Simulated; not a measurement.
# S4Cd2In2, r2SCAN: a self-consistent calculation at fixed positions

Program: an electronic-structure code (development build), plane waves with its own PAW datasets. The cell is a known structure type with other elements put in, at an estimated volume. It was generated, and needn't be a real material.

## Input

Lengths are in Å, energies in eV and positions fractional. Keys for the starting density, mixing and convergence are left out.

```yaml
crystal:
  lattice:
    - [0.0, 5.854674, 0.0]
    - [5.854674, 0.0, 0.0]
    - [2.927337, 2.927337, -5.622138]
  atoms:
    - { symbol: S, position: [0.375, 0.375, 0.75] }
    - { symbol: S, position: [0.625, 0.125, 0.25] }
    - { symbol: S, position: [0.875, 0.875, 0.75] }
    - { symbol: S, position: [0.125, 0.625, 0.25] }
    - { symbol: Cd, position: [0.0, 0.0, 0.0] }
    - { symbol: Cd, position: [0.75, 0.25, 0.5] }
    - { symbol: In, position: [0.5, 0.5, 0.0] }
    - { symbol: In, position: [0.25, 0.75, 0.5] }
kpoints:
  mp_grid: { grid: [4, 4, 3], shift: [0.0, 0.0, 0.0] }
magnetization:
  spin_polarized: false
scf:
  occupations: { method: fermi_dirac }
  lower_state_search: "off"
hamiltonian:
  pseudopotentials: { kind: paw }
  xc: r2scan
basis:
  ecutwfc: 500
```

## Result

- Free energy: -31386.8405 eV per cell, -3923.3551 eV per atom (its zero depends on the PAW datasets)
- Energy extrapolated to zero smearing: -31386.7927 eV per cell
- Valence electrons: 90
- k-points at the start of the run: 17
- Spin: not polarised

Electrons near each atom are the smooth valence density's integral over a sphere (radii in Å: S 1.32, Cd 1.40, In 1.40). The spheres may overlap, only waves up to 11 Å⁻¹ are summed, and the values aren't ionic charges.

| Atom | Electrons |
|---|---|
| S 1 | 5.45 |
| S 2 | 5.45 |
| S 3 | 5.45 |
| S 4 | 5.45 |
| Cd 5 | 18.82 |
| Cd 6 | 18.82 |
| In 7 | 11.55 |
| In 8 | 11.55 |

Long-wave Fourier components of the smooth valence density, as its integral over the cell times exp(-iG·r), in electrons:

| h k l | d, Å | Re | Im |
|---|---|---|---|
| 0 1 0 | 5.193 | 6.70 | -6.70 |
| 0 1 1 | 5.193 | 6.70 | 6.70 |
| 1 0 0 | 5.193 | 6.70 | 6.70 |
| 1 0 1 | 5.193 | 6.70 | -6.70 |
| 1 1 0 | 3.334 | 45.0 | 12.5 |
| 1 1 2 | 3.334 | 45.0 | -12.5 |
| 1 -1 1 | 3.334 | 45.0 | 12.6 |
| 1 -1 -1 | 3.334 | 45.0 | -12.6 |
| 0 1 2 | 3.157 | 6.02 | -6.02 |
| 0 1 -1 | 3.157 | 6.02 | 6.02 |
| 1 0 2 | 3.157 | 6.02 | 6.02 |
| 1 0 -1 | 3.157 | 6.02 | -6.02 |
| 0 2 1 | 2.927 | 31.2 | 0.00 |
| 2 0 1 | 2.927 | 31.2 | 0.00 |

This state isn't known to be the ground state.
